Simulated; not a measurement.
# Hg2Cl8PdRb2, a composed functional: a self-consistent calculation at fixed positions

Program: an electronic-structure code (development build), plane waves with its own PAW datasets. The cell matches entry 1530145 of the Crystallography Open Database, at 0.980 times its volume per atom.

## Input

Lengths are in Å, energies in eV and positions fractional. Keys for the starting density, mixing and convergence are left out.

```yaml
crystal:
  lattice:
    - [5.69263556, 3.39064936, 0.0]
    - [5.69263556, -3.39064936, 0.0]
    - [3.33857034, 0.0, -9.19260816]
  atoms:
    - { symbol: Hg, position: [0.1336, 0.1336, 0.6018] }
    - { symbol: Hg, position: [0.8664, 0.8664, 0.3982] }
    - { symbol: Cl, position: [0.9191, 0.9191, 0.691] }
    - { symbol: Cl, position: [0.0809, 0.0809, 0.309] }
    - { symbol: Cl, position: [0.8981, 0.3693, 0.865] }
    - { symbol: Cl, position: [0.6307, 0.1019, 0.135] }
    - { symbol: Cl, position: [0.1019, 0.6307, 0.135] }
    - { symbol: Cl, position: [0.3693, 0.8981, 0.865] }
    - { symbol: Pd, position: [0.0, 0.0, 0.0] }
    - { symbol: Rb, position: [0.3732, 0.3732, 0.8335] }
    - { symbol: Rb, position: [0.6268, 0.6268, 0.1665] }
    - { symbol: Cl, position: [0.3472, 0.3472, 0.499] }
    - { symbol: Cl, position: [0.6528, 0.6528, 0.501] }
kpoints:
  mp_grid: { grid: [3, 3, 2], shift: [0.5, 0.5, 0.0] }
magnetization:
  spin_polarized: false
scf:
  occupations: { method: fermi_dirac }
  lower_state_search: "off"
hamiltonian:
  pseudopotentials: { kind: paw }
  xc: { exchange: { rpw86: 0.8, slater: 0.2 }, correlation: pbe }
basis:
  ecutwfc: 420
```

## Result

- Free energy: -49775.6675 eV per cell, -3828.8975 eV per atom (its zero depends on the PAW datasets)
- Energy extrapolated to zero smearing: -49775.6674 eV per cell
- Valence electrons: 132
- k-points at the start of the run: 8
- Spin: not polarised

Electrons near each atom are the smooth valence density's integral over a sphere (radii in Å: Hg 1.40, Cl 1.28, Pd 1.40, Rb 1.40). The spheres may overlap, only waves up to 11 Å⁻¹ are summed, and the values aren't ionic charges.

| Atom | Electrons |
|---|---|
| Hg 1 | 18.59 |
| Hg 2 | 18.59 |
| Cl 3 | 6.22 |
| Cl 4 | 6.22 |
| Cl 5 | 6.25 |
| Cl 6 | 6.25 |
| Cl 7 | 6.25 |
| Cl 8 | 6.25 |
| Pd 9 | 17.47 |
| Rb 10 | 7.45 |
| Rb 11 | 7.45 |
| Cl 12 | 6.22 |
| Cl 13 | 6.22 |

Long-wave Fourier components of the smooth valence density, as its integral over the cell times exp(-iG·r), in electrons:

| h k l | d, Å | Re | Im |
|---|---|---|---|
| 0 0 1 | 9.193 | -5.48 | 0.00 |
| 0 1 0 | 5.728 | 33.9 | 0.00 |
| 1 0 0 | 5.728 | 33.9 | 0.00 |
| 1 1 1 | 5.515 | 35.0 | 0.00 |
| 1 1 0 | 5.351 | 11.1 | 0.00 |
| 0 1 1 | 5.317 | 15.7 | 0.00 |
| 1 0 1 | 5.317 | 15.7 | 0.00 |
| 0 0 2 | 4.596 | 17.8 | 0.00 |
| 0 1 -1 | 4.506 | -21.2 | 0.00 |
| 1 0 -1 | 4.506 | -21.2 | 0.00 |
| 1 1 2 | 4.283 | -7.84 | 0.00 |
| 1 1 -1 | 4.061 | 1.53 | 0.00 |
| 0 1 2 | 3.955 | 1.79 | 0.00 |
| 1 0 2 | 3.955 | 1.79 | 0.00 |

This state isn't known to be the ground state.
